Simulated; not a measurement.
# NbLiK2F6, PBE +U with spin-orbit coupling: a self-consistent calculation at fixed positions

Program: an electronic-structure code (development build), plane waves with its own PAW datasets. The cell is a known structure type with other elements put in, at an estimated volume. It was generated, and needn't be a real material.

## Input

Lengths are in Å, energies in eV and positions fractional. Keys for the starting density, mixing and convergence are left out.

```yaml
crystal:
  lattice:
    - [0.0, 4.13815107, 4.13815107]
    - [4.13815107, 0.0, 4.13815107]
    - [4.13815107, 4.13815107, 0.0]
  atoms:
    - { symbol: Nb, position: [0.0, 0.0, 0.0] }
    - { symbol: Li, position: [0.5, 0.5, 0.5] }
    - { symbol: K, position: [0.25, 0.25, 0.25] }
    - { symbol: K, position: [0.75, 0.75, 0.75] }
    - { symbol: F, position: [0.747695162, 0.252304838, 0.252304838] }
    - { symbol: F, position: [0.252304838, 0.747695162, 0.747695162] }
    - { symbol: F, position: [0.252304838, 0.747695162, 0.252304838] }
    - { symbol: F, position: [0.747695162, 0.252304838, 0.747695162] }
    - { symbol: F, position: [0.252304838, 0.252304838, 0.747695162] }
    - { symbol: F, position: [0.747695162, 0.747695162, 0.252304838] }
kpoints:
  mp_grid: { grid: [4, 4, 4], shift: [0.0, 0.0, 0.0] }
magnetization:
  noncollinear: true
  spin_orbit: true
scf:
  occupations: { method: fermi_dirac }
hamiltonian:
  pseudopotentials: { kind: paw_fr }
  xc: pbe
  hubbard:
    projectors: all-electron-ortho-atomic
    sites: [{ species: Nb, l: d, u_eff: 2.52 }]
    double_counting: amf
basis:
  ecutwfc: 420
```

## Result

- Free energy: -12695.5766 eV per cell, -1269.5577 eV per atom (its zero depends on the PAW datasets)
- Energy extrapolated to zero smearing: -12695.5762 eV per cell
- Valence electrons: 76
- k-points at the start of the run: 36 (the crystal's symmetry wasn't imposed)
- Spin: spinor wavefunctions, with every site's spin moment under 0.01 μB

Electrons near each atom are the smooth valence density's integral over a sphere (radii in Å: Nb 1.40, Li 1.40, K 1.40, F 0.96). The spheres may overlap, only waves up to 11 Å⁻¹ are summed, and the values aren't ionic charges.

| Atom | Electrons |
|---|---|
| Nb 1 | 11.52 |
| Li 2 | 3.27 |
| K 3 | 7.83 |
| K 4 | 7.83 |
| F 5 | 6.72 |
| F 6 | 6.72 |
| F 7 | 6.73 |
| F 8 | 6.73 |
| F 9 | 6.73 |
| F 10 | 6.73 |

Eigenvalues of the Hubbard occupation matrices (spin and orbital together):

- Nb 1 4d: 0.14 0.14 0.14 0.14 0.21 0.21 0.22 0.22 0.99 0.99

Long-wave Fourier components of the smooth valence density, as its integral over the cell times exp(-iG·r), in electrons:

| h k l | d, Å | Re | Im |
|---|---|---|---|
| 0 0 1 | 4.778 | 6.71 | 0.00 |
| 0 1 0 | 4.778 | 6.71 | 0.00 |
| 1 0 0 | 4.778 | 6.71 | 0.00 |
| 1 1 1 | 4.778 | 6.71 | 0.00 |
| 0 1 1 | 4.138 | 10.8 | 0.00 |
| 1 0 1 | 4.138 | 10.7 | 0.00 |
| 1 1 0 | 4.138 | 10.7 | 0.00 |
| 1 2 1 | 2.926 | 7.40 | 0.00 |
| 2 1 1 | 2.926 | 7.38 | 0.00 |
| 0 1 -1 | 2.926 | 7.38 | 0.00 |
| 1 0 -1 | 2.926 | 7.40 | 0.00 |
| 1 1 2 | 2.926 | 7.40 | 0.00 |
| 1 -1 0 | 2.926 | 7.40 | 0.00 |
| 0 1 2 | 2.495 | 3.94 | 0.00 |

A later search on this cell and these settings reached a state 66 meV per atom lower, so the state above isn't the ground state.
